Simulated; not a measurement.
# Si4Ir4Zr4, PBE: a self-consistent calculation at fixed positions

Program: an electronic-structure code (development build), plane waves with its own PAW datasets. The cell is disordered. It was generated, and needn't be a real material.

## Input

Lengths are in Å, energies in eV and positions fractional. Keys for the starting density, mixing and convergence are left out.

```yaml
crystal:
  lattice:
    - [6.083345, -1.371809, -0.154739]
    - [-0.703039, 5.293122, 0.66748]
    - [0.778972, 0.656427, 6.466778]
  atoms:
    - { symbol: Si, position: [0.576471, 0.709919, 0.178977] }
    - { symbol: Si, position: [0.743061, 0.283198, 0.46222] }
    - { symbol: Si, position: [0.633133, 0.377403, 0.751257] }
    - { symbol: Si, position: [0.419101, 0.538342, 0.509789] }
    - { symbol: Ir, position: [0.030818, 0.507924, 0.841801] }
    - { symbol: Ir, position: [0.6683, 0.342572, 0.111006] }
    - { symbol: Ir, position: [0.599738, 0.782092, 0.807951] }
    - { symbol: Ir, position: [0.307547, 0.915001, 0.234726] }
    - { symbol: Zr, position: [0.988777, 0.976374, 0.985077] }
    - { symbol: Zr, position: [0.858627, 0.793333, 0.447149] }
    - { symbol: Zr, position: [0.316667, 0.021672, 0.623593] }
    - { symbol: Zr, position: [0.133567, 0.37029, 0.247261] }
kpoints:
  mp_grid: { grid: [3, 4, 3], shift: [0.0, 0.0, 0.5] }
magnetization:
  spin_polarized: false
scf:
  occupations: { method: fermi_dirac }
  lower_state_search: "off"
hamiltonian:
  pseudopotentials: { kind: paw }
  xc: pbe
basis:
  ecutwfc: 420
```

## Result

- Free energy: -67019.9725 eV per cell, -5584.9977 eV per atom (its zero depends on the PAW datasets)
- Energy extrapolated to zero smearing: -67019.8314 eV per cell
- Valence electrons: 132
- k-points at the start of the run: 19
- Spin: not polarised

Electrons near each atom are the smooth valence density's integral over a sphere (radii in Å: Si 1.40, Ir 1.40, Zr 1.40). The spheres may overlap, only waves up to 11 Å⁻¹ are summed, and the values aren't ionic charges.

| Atom | Electrons |
|---|---|
| Si 1 | 4.44 |
| Si 2 | 3.99 |
| Si 3 | 4.35 |
| Si 4 | 3.98 |
| Ir 5 | 16.09 |
| Ir 6 | 16.33 |
| Ir 7 | 16.20 |
| Ir 8 | 16.25 |
| Zr 9 | 10.30 |
| Zr 10 | 10.50 |
| Zr 11 | 10.46 |
| Zr 12 | 10.31 |

Long-wave Fourier components of the smooth valence density, as its integral over the cell times exp(-iG·r), in electrons:

| h k l | d, Å | Re | Im |
|---|---|---|---|
| 0 0 1 | 6.331 | 15.2 | -3.58 |
| 1 0 0 | 5.782 | 1.39 | 1.88 |
| 0 1 0 | 4.893 | 1.82 | 10.8 |
| 1 -1 0 | 4.686 | -8.56 | -9.65 |
| 1 0 1 | 4.638 | -4.00 | 9.03 |
| 0 1 1 | 4.434 | -20.9 | -10.6 |
| 1 -1 -1 | 3.983 | 5.04 | 0.25 |
| 1 0 -1 | 3.976 | 12.9 | 6.83 |
| 1 -1 1 | 3.582 | -17.8 | 6.24 |
| 0 1 -1 | 3.480 | 3.87 | -1.05 |
| 1 1 0 | 3.197 | -9.45 | -15.6 |
| 1 1 1 | 3.185 | 7.28 | -20.3 |
| 0 0 2 | 3.165 | -15.2 | 2.22 |
| 2 -1 0 | 3.027 | -0.15 | 17.0 |

This state isn't known to be the ground state.
